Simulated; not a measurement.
# TlHO4, PBEsol: a self-consistent calculation at fixed positions

Program: an electronic-structure code (development build), plane waves with its own PAW datasets. The cell is a known structure type with other elements put in, at an estimated volume. It was generated, and needn't be a real material.

## Input

Lengths are in Å, energies in eV and positions fractional. Keys for the starting density, mixing and convergence are left out.

```yaml
crystal:
  lattice:
    - [0.0, 3.540714, 3.540714]
    - [3.540714, 0.0, 3.540714]
    - [3.540714, 3.540714, 0.0]
  atoms:
    - { symbol: Tl, position: [0.5, 0.5, 0.5] }
    - { symbol: H, position: [0.0, 0.0, 0.0] }
    - { symbol: O, position: [0.127, 0.127, 0.127] }
    - { symbol: O, position: [0.619, 0.127, 0.127] }
    - { symbol: O, position: [0.127, 0.127, 0.619] }
    - { symbol: O, position: [0.127, 0.619, 0.127] }
kpoints:
  mp_grid: { grid: [5, 5, 5], shift: [0.0, 0.0, 0.0] }
magnetization:
  spin_polarized: false
scf:
  occupations: { method: fermi_dirac }
  lower_state_search: "off"
hamiltonian:
  pseudopotentials: { kind: paw }
  xc: pbesol
basis:
  ecutwfc: 420
```

## Result

- Free energy: -13538.0171 eV per cell, -2256.3362 eV per atom (its zero depends on the PAW datasets)
- Energy extrapolated to zero smearing: -13537.8432 eV per cell
- Valence electrons: 38
- k-points at the start of the run: 10
- Spin: not polarised

Electrons near each atom are the smooth valence density's integral over a sphere (radii in Å: Tl 1.40, H 0.66, O 0.95). The spheres may overlap, only waves up to 11 Å⁻¹ are summed, and the values aren't ionic charges.

| Atom | Electrons |
|---|---|
| Tl 1 | 10.92 |
| H 2 | 0.49 |
| O 3 | 5.18 |
| O 4 | 5.18 |
| O 5 | 5.18 |
| O 6 | 5.18 |

Long-wave Fourier components of the smooth valence density, as its integral over the cell times exp(-iG·r), in electrons:

| h k l | d, Å | Re | Im |
|---|---|---|---|
| 0 0 1 | 4.088 | -1.38 | -7.37 |
| 0 1 0 | 4.088 | -1.38 | -7.37 |
| 1 0 0 | 4.088 | -1.38 | -7.37 |
| 1 1 1 | 4.088 | -1.38 | 7.37 |
| 0 1 1 | 3.541 | 8.08 | 0.00 |
| 1 0 1 | 3.541 | 8.08 | 0.00 |
| 1 1 0 | 3.541 | 8.08 | 0.00 |
| 0 1 -1 | 2.504 | 5.84 | 0.00 |
| 1 0 -1 | 2.504 | 5.84 | 0.00 |
| 1 1 2 | 2.504 | 5.84 | 0.00 |
| 1 2 1 | 2.504 | 5.84 | 0.00 |
| 1 -1 0 | 2.504 | 5.84 | 0.00 |
| 2 1 1 | 2.504 | 5.84 | 0.00 |
| 0 1 2 | 2.135 | -8.55 | -4.39 |

This state isn't known to be the ground state.
